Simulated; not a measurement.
# Sr3CoO7Mn, a composed functional: a self-consistent calculation at fixed positions

Program: an electronic-structure code (development build), plane waves with its own PAW datasets. The cell is a stack of two films. It was generated, and needn't be a real material.

## Input

Lengths are in Å, energies in eV and positions fractional. Keys for the starting density, mixing and convergence are left out.

```yaml
crystal:
  lattice:
    - [3.872817, -0.008053, 0.007566]
    - [0.008053, -3.852402, -0.003426]
    - [0.020682, 0.009364, 10.546706]
  atoms:
    - { symbol: Sr, position: [0.587153, 0.38696, 0.092738] }
    - { symbol: Co, position: [0.067059, 0.941698, 0.288158], spin: -3.0 }
    - { symbol: O, position: [0.128175, 0.412971, 0.261847] }
    - { symbol: O, position: [0.578238, 0.914846, 0.281045] }
    - { symbol: O, position: [0.111604, 0.852029, 0.084439] }
    - { symbol: Sr, position: [0.156242, 0.718247, 0.868167] }
    - { symbol: Sr, position: [0.157029, 0.705735, 0.518727] }
    - { symbol: Mn, position: [0.690395, 0.188686, 0.699396], spin: 4.5 }
    - { symbol: O, position: [0.647128, 0.705448, 0.711134] }
    - { symbol: O, position: [0.185078, 0.226072, 0.700663] }
    - { symbol: O, position: [0.699588, 0.127733, 0.534823] }
    - { symbol: O, position: [0.68268, 0.230027, 0.878916] }
kpoints:
  mp_grid: { grid: [5, 5, 2], shift: [0.0, 0.0, 0.0] }
magnetization:
  spin_polarized: true
scf:
  occupations: { method: fermi_dirac }
hamiltonian:
  pseudopotentials: { kind: paw }
  xc: { exchange: rpw86, correlation: lyp }
basis:
  ecutwfc: 420
```

## Result

- Free energy: -23843.6612 eV per cell, -1986.9718 eV per atom (its zero depends on the PAW datasets)
- Energy extrapolated to zero smearing: -23843.5681 eV per cell
- Valence electrons: 104
- k-points at the start of the run: 26
- Spin: collinear
- Total spin moment of the cell: about -0.1 μB

Electrons near each atom are the smooth valence density's integral over a sphere (radii in Å: Sr 1.40, Co 1.39, O 0.95, Mn 1.40). The spheres may overlap, only waves up to 11 Å⁻¹ are summed, and the values aren't ionic charges. The spin moments are the program's own, from other spheres that don't overlap.

| Atom | Electrons | Spin moment, μB |
|---|---|---|
| Sr 1 | 8.13 | 0.00 |
| Co 2 | 17.03 | -1.70 |
| O 3 | 5.60 | -0.20 |
| O 4 | 5.56 | -0.33 |
| O 5 | 5.59 | -0.25 |
| Sr 6 | 8.18 | 0.00 |
| Sr 7 | 8.11 | 0.01 |
| Mn 8 | 15.97 | 1.98 |
| O 9 | 5.74 | 0.06 |
| O 10 | 5.73 | 0.06 |
| O 11 | 5.71 | 0.05 |
| O 12 | 5.70 | 0.02 |

Long-wave Fourier components of the smooth valence density, as its integral over the cell times exp(-iG·r), in electrons:

| h k l | d, Å | Re | Im |
|---|---|---|---|
| 0 0 1 | 10.547 | -4.79 | 2.54 |
| 0 0 2 | 5.273 | -26.2 | -6.42 |
| 1 0 0 | 3.873 | 8.05 | 2.71 |
| 0 1 0 | 3.852 | 16.5 | -2.99 |
| 1 0 1 | 3.640 | -18.8 | -16.2 |
| 1 0 -1 | 3.631 | 13.6 | 12.4 |
| 0 1 -1 | 3.621 | -21.8 | 8.54 |
| 0 1 1 | 3.616 | 6.12 | -6.89 |
| 0 0 3 | 3.515 | 11.0 | 7.42 |
| 1 0 2 | 3.127 | 2.96 | 6.68 |
| 1 0 -2 | 3.116 | -11.9 | -9.79 |
| 0 1 -2 | 3.113 | -2.02 | 1.39 |
| 0 1 2 | 3.108 | -20.0 | 8.92 |
| 1 1 0 | 2.737 | 24.0 | 15.0 |

This state isn't known to be the ground state.
